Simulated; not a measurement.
# O10RbNb3Sr2, a composed functional: a self-consistent calculation at fixed positions

Program: an electronic-structure code (development build), plane waves with its own PAW datasets. The cell is strained, with displaced atoms. It was generated, and needn't be a real material.

## Input

Lengths are in Å, energies in eV and positions fractional. Keys for the starting density, mixing and convergence are left out.

```yaml
crystal:
  lattice:
    - [3.92242769, 0.02905074, 0.09948408]
    - [0.02905074, 3.98999779, -0.00161329]
    - [0.39010411, -0.00632616, 14.98487455]
  atoms:
    - { symbol: O, position: [0.98004249, 0.489572, 0.26315691] }
    - { symbol: O, position: [0.49312262, 0.9981377, 0.26780454] }
    - { symbol: O, position: [0.99748611, 0.49351135, 0.73498437] }
    - { symbol: O, position: [0.49791242, 0.98014971, 0.73148988] }
    - { symbol: O, position: [0.01318705, 0.98682824, 0.40783338] }
    - { symbol: O, position: [0.02208405, 0.01452958, 0.59939398] }
    - { symbol: Rb, position: [0.48018565, 0.49384479, 0.50338467] }
    - { symbol: O, position: [0.01241672, 0.50461755, 0.99566558] }
    - { symbol: O, position: [0.48610577, 0.99936675, 0.99770758] }
    - { symbol: Nb, position: [0.98544861, 3.991e-05, 0.00057448] }
    - { symbol: Nb, position: [0.00526263, 0.98194314, 0.2850043] }
    - { symbol: Nb, position: [0.00122508, 0.00163058, 0.70951052] }
    - { symbol: Sr, position: [0.51679695, 0.47979495, 0.14516657] }
    - { symbol: Sr, position: [0.49900692, 0.49233828, 0.85795887] }
    - { symbol: O, position: [0.99867693, 0.97717524, 0.12463238] }
    - { symbol: O, position: [0.981101, 0.99919155, 0.87241653] }
kpoints:
  mp_grid: { grid: [5, 5, 2], shift: [0.5, 0.5, 0.0] }
magnetization:
  spin_polarized: false
scf:
  occupations: { method: methfessel_paxton, width: 0.1218 }
  lower_state_search: "off"
hamiltonian:
  pseudopotentials: { kind: paw }
  xc:
    exchange: { pbe: { weight: 1.0, kappa: 0.975, mu: 0.1375 } }
    correlation: { pbe: { weight: 1.0, beta: 0.0634 } }
total_charge: 1
basis:
  ecutwfc: 420
```

## Result

- Free energy: -29350.0808 eV per cell, -1834.3800 eV per atom (its zero depends on the PAW datasets)
- Energy extrapolated to zero smearing: -29350.0819 eV per cell
- Valence electrons: 127
- k-points at the start of the run: 26
- Spin: not polarised

Electrons near each atom are the smooth valence density's integral over a sphere (radii in Å: O 0.95, Rb 1.40, Nb 1.40, Sr 1.40). The spheres may overlap, only waves up to 11 Å⁻¹ are summed, and the values aren't ionic charges.

| Atom | Electrons |
|---|---|
| O 1 | 5.70 |
| O 2 | 5.73 |
| O 3 | 5.68 |
| O 4 | 5.71 |
| O 5 | 5.57 |
| O 6 | 5.83 |
| Rb 7 | 7.43 |
| O 8 | 5.73 |
| O 9 | 5.76 |
| Nb 10 | 12.42 |
| Nb 11 | 12.02 |
| Nb 12 | 12.61 |
| Sr 13 | 8.02 |
| Sr 14 | 8.01 |
| O 15 | 5.72 |
| O 16 | 5.67 |

Long-wave Fourier components of the smooth valence density, as its integral over the cell times exp(-iG·r), in electrons:

| h k l | d, Å | Re | Im |
|---|---|---|---|
| 0 0 1 | 14.970 | 17.9 | 0.47 |
| 0 0 2 | 7.485 | -12.1 | -0.87 |
| 0 0 3 | 4.990 | 15.1 | 1.68 |
| 0 1 0 | 3.990 | 28.2 | 0.62 |
| 1 0 0 | 3.918 | 28.0 | -0.56 |
| 0 1 -1 | 3.856 | 0.06 | -0.03 |
| 0 1 1 | 3.854 | 1.93 | 0.19 |
| 1 0 1 | 3.839 | 1.98 | 2.55 |
| 1 0 -1 | 3.744 | 0.92 | 2.17 |
| 0 0 4 | 3.743 | 23.4 | 1.96 |
| 1 0 2 | 3.547 | -5.34 | -1.93 |
| 0 1 -2 | 3.523 | -4.05 | -0.02 |
| 0 1 2 | 3.519 | -5.68 | -1.24 |
| 1 0 -2 | 3.400 | -4.75 | -0.84 |

This state isn't known to be the ground state.
